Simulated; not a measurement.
# Rb2Br6W, PBE: a self-consistent calculation at fixed positions

Program: an electronic-structure code (development build), plane waves with its own PAW datasets. The cell is strained, with displaced atoms. It was generated, and needn't be a real material.

## Input

Lengths are in Å, energies in eV and positions fractional. Keys for the starting density, mixing and convergence are left out.

```yaml
crystal:
  lattice:
    - [0.176144, 5.455142, 5.289136]
    - [5.442758, 0.183637, 5.281643]
    - [5.475057, 5.479948, 0.151338]
  atoms:
    - { symbol: Rb, position: [0.269837, 0.230617, 0.248962] }
    - { symbol: Rb, position: [0.741007, 0.745973, 0.757042] }
    - { symbol: Br, position: [0.751722, 0.234055, 0.238257] }
    - { symbol: Br, position: [0.229307, 0.779204, 0.239082] }
    - { symbol: Br, position: [0.229715, 0.777186, 0.758807] }
    - { symbol: Br, position: [0.766441, 0.249662, 0.758195] }
    - { symbol: Br, position: [0.23421, 0.227296, 0.782301] }
    - { symbol: Br, position: [0.752955, 0.76295, 0.236081] }
    - { symbol: W, position: [0.004685, 0.007818, 0.999746] }
kpoints:
  mp_grid: { grid: [3, 3, 3], shift: [0.5, 0.0, 0.5] }
magnetization:
  spin_polarized: false
scf:
  occupations: { method: fermi_dirac }
  lower_state_search: "off"
hamiltonian:
  pseudopotentials: { kind: paw }
  xc: pbe
basis:
  ecutwfc: 420
```

## Result

- Free energy: -33627.7067 eV per cell, -3736.4119 eV per atom (its zero depends on the PAW datasets)
- Energy extrapolated to zero smearing: -33627.5542 eV per cell
- Valence electrons: 74
- k-points at the start of the run: 14
- Spin: not polarised

Electrons near each atom are the smooth valence density's integral over a sphere (radii in Å: Rb 1.40, Br 1.40, W 1.40). The spheres may overlap, only waves up to 11 Å⁻¹ are summed, and the values aren't ionic charges.

| Atom | Electrons |
|---|---|
| Rb 1 | 7.44 |
| Rb 2 | 7.43 |
| Br 3 | 6.15 |
| Br 4 | 6.15 |
| Br 5 | 6.13 |
| Br 6 | 6.11 |
| Br 7 | 6.23 |
| Br 8 | 6.11 |
| W 9 | 12.41 |

Long-wave Fourier components of the smooth valence density, as its integral over the cell times exp(-iG·r), in electrons:

| h k l | d, Å | Re | Im |
|---|---|---|---|
| 1 1 1 | 6.335 | 14.8 | -0.81 |
| 0 0 1 | 6.097 | 15.0 | -0.11 |
| 1 0 0 | 6.066 | 13.1 | -0.12 |
| 0 1 0 | 6.054 | 16.1 | -0.58 |
| 1 0 1 | 5.371 | 8.47 | 0.71 |
| 0 1 1 | 5.366 | 8.55 | -2.16 |
| 1 1 0 | 5.207 | 8.36 | -2.70 |
| 1 1 2 | 3.871 | 11.8 | -0.87 |
| 2 1 1 | 3.794 | 11.5 | -0.39 |
| 1 2 1 | 3.787 | 11.6 | -1.75 |
| 1 -1 0 | 3.726 | 11.6 | -2.41 |
| 1 0 -1 | 3.689 | 11.5 | -1.54 |
| 0 1 -1 | 3.685 | 11.6 | 0.26 |
| 2 1 2 | 3.299 | 5.88 | -0.65 |

This state isn't known to be the ground state.
